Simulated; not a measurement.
# BaSi6, PBE: a self-consistent calculation at fixed positions

Program: an electronic-structure code (development build), plane waves with its own PAW datasets. The cell is a known structure type with other elements put in, then strained and with its atoms displaced. It was generated, and needn't be a real material.

## Input

Lengths are in Å, energies in eV and positions fractional. Keys for the starting density, mixing and convergence are left out.

```yaml
crystal:
  lattice:
    - [5.093201, -0.022384, -0.042241]
    - [-0.022384, 5.160336, -0.022863]
    - [-0.042241, -0.022863, 5.135399]
  atoms:
    - { symbol: Ba, position: [0.006681, 0.999874, 0.999794] }
    - { symbol: Si, position: [0.17725, 0.498231, 0.507663] }
    - { symbol: Si, position: [0.510687, 0.18961, 0.497656] }
    - { symbol: Si, position: [0.776565, 0.510571, 0.515893] }
    - { symbol: Si, position: [0.501624, 0.800497, 0.49512] }
    - { symbol: Si, position: [0.499871, 0.496253, 0.173203] }
    - { symbol: Si, position: [0.516505, 0.489051, 0.797787] }
kpoints:
  mp_grid: { grid: [4, 4, 4], shift: [0.0, 0.5, 0.0] }
magnetization:
  spin_polarized: false
scf:
  occupations: { method: fermi_dirac, width: 0.0174 }
  lower_state_search: "off"
hamiltonian:
  pseudopotentials: { kind: paw }
  xc: pbe
basis:
  ecutwfc: 420
```

## Result

- Free energy: -9755.5264 eV per cell, -1393.6466 eV per atom (its zero depends on the PAW datasets)
- Energy extrapolated to zero smearing: -9755.5248 eV per cell
- Valence electrons: 34
- k-points at the start of the run: 32
- Spin: not polarised

Electrons near each atom are the smooth valence density's integral over a sphere (radii in Å: Ba 1.40, Si 1.40). The spheres may overlap, only waves up to 11 Å⁻¹ are summed, and the values aren't ionic charges.

| Atom | Electrons |
|---|---|
| Ba 1 | 7.33 |
| Si 2 | 4.12 |
| Si 3 | 4.38 |
| Si 4 | 4.81 |
| Si 5 | 4.46 |
| Si 6 | 4.27 |
| Si 7 | 4.71 |

Long-wave Fourier components of the smooth valence density, as its integral over the cell times exp(-iG·r), in electrons:

| h k l | d, Å | Re | Im |
|---|---|---|---|
| 0 1 0 | 5.160 | -2.20 | -0.03 |
| 0 0 1 | 5.135 | -1.99 | 0.50 |
| 1 0 0 | 5.093 | -2.44 | 0.48 |
| 0 1 -1 | 3.656 | 5.42 | 0.23 |
| 1 0 -1 | 3.646 | 5.95 | -0.48 |
| 1 -1 0 | 3.641 | 5.81 | -0.65 |
| 0 1 1 | 3.623 | 5.56 | -0.62 |
| 1 1 0 | 3.609 | 5.67 | -0.38 |
| 1 0 1 | 3.586 | 5.27 | -0.44 |
| 1 1 -1 | 2.978 | 5.40 | -0.09 |
| 1 -1 -1 | 2.978 | 5.18 | -0.21 |
| 1 -1 1 | 2.962 | 5.65 | -0.07 |
| 1 1 1 | 2.928 | 5.39 | 0.05 |
| 0 2 0 | 2.580 | 4.34 | -0.01 |

This state isn't known to be the ground state.
